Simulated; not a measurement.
# Ga2Na2Sb4K4, PBE: a self-consistent calculation at fixed positions

Program: an electronic-structure code (development build), plane waves with its own PAW datasets. The cell is a known structure type with other elements put in, then strained and with its atoms displaced. It was generated, and needn't be a real material.

## Input

Lengths are in Å, energies in eV and positions fractional. Keys for the starting density, mixing and convergence are left out.

```yaml
crystal:
  lattice:
    - [0.00964, 0.064484, 6.640202]
    - [6.823196, 0.141672, 0.009874]
    - [3.562576, 7.600961, -3.24253]
  atoms:
    - { symbol: Ga, position: [0.743829, 0.497247, 0.007081] }
    - { symbol: Ga, position: [0.250993, 0.491685, 0.998732] }
    - { symbol: Na, position: [0.248353, 0.006586, 0.993055] }
    - { symbol: Na, position: [0.695941, 0.011308, 0.966411] }
    - { symbol: Sb, position: [0.551185, 0.589777, 0.175859] }
    - { symbol: Sb, position: [0.370605, 0.439013, 0.77098] }
    - { symbol: Sb, position: [0.881934, 0.801616, 0.813497] }
    - { symbol: Sb, position: [0.102578, 0.176311, 0.195084] }
    - { symbol: K, position: [0.83497, 0.433312, 0.637763] }
    - { symbol: K, position: [0.194608, 0.562119, 0.375015] }
    - { symbol: K, position: [0.667079, 0.044412, 0.335691] }
    - { symbol: K, position: [0.328966, 0.903486, 0.648007] }
kpoints:
  mp_grid: { grid: [3, 3, 3], shift: [0.5, 0.5, 0.0] }
magnetization:
  spin_polarized: false
scf:
  occupations: { method: fermi_dirac }
  lower_state_search: "off"
hamiltonian:
  pseudopotentials: { kind: paw }
  xc: pbe
basis:
  ecutwfc: 420
```

## Result

- Free energy: -42630.9602 eV per cell, -3552.5800 eV per atom (its zero depends on the PAW datasets)
- Energy extrapolated to zero smearing: -42630.9567 eV per cell
- Valence electrons: 140
- k-points at the start of the run: 14
- Spin: not polarised

Electrons near each atom are the smooth valence density's integral over a sphere (radii in Å: Ga 1.40, Na 1.40, Sb 1.40, K 1.40). The spheres may overlap, only waves up to 11 Å⁻¹ are summed, and the values aren't ionic charges.

| Atom | Electrons |
|---|---|
| Ga 1 | 12.14 |
| Ga 2 | 12.30 |
| Na 3 | 8.40 |
| Na 4 | 8.37 |
| Sb 5 | 13.41 |
| Sb 6 | 13.33 |
| Sb 7 | 13.31 |
| Sb 8 | 13.26 |
| K 9 | 7.87 |
| K 10 | 7.89 |
| K 11 | 7.86 |
| K 12 | 7.93 |

Long-wave Fourier components of the smooth valence density, as the integral over the cell of the density times exp(-iG·r), in electrons:

| h k l | d, Å | Re | Im |
|---|---|---|---|
| 0 0 1 | 7.556 | 39.2 | 2.80 |
| 0 1 1 | 6.314 | -20.5 | -2.81 |
| 1 0 0 | 6.122 | -5.37 | -5.59 |
| 0 1 0 | 6.121 | -20.7 | 3.07 |
| 1 0 -1 | 6.036 | -0.64 | 0.07 |
| 1 1 0 | 4.762 | 1.44 | 0.67 |
| 1 -1 -1 | 4.751 | 6.26 | 1.41 |
| 0 1 2 | 4.134 | -8.36 | 8.41 |
| 1 1 1 | 4.109 | -20.2 | -6.39 |
| 1 0 1 | 4.051 | -4.33 | 3.52 |
| 1 -1 -2 | 4.050 | -17.5 | -3.64 |
| 1 -1 0 | 3.995 | 19.2 | 8.71 |
| 1 0 -2 | 3.977 | 4.83 | -2.09 |
| 0 1 -1 | 3.974 | 3.30 | 2.26 |

This state isn't known to be the ground state.
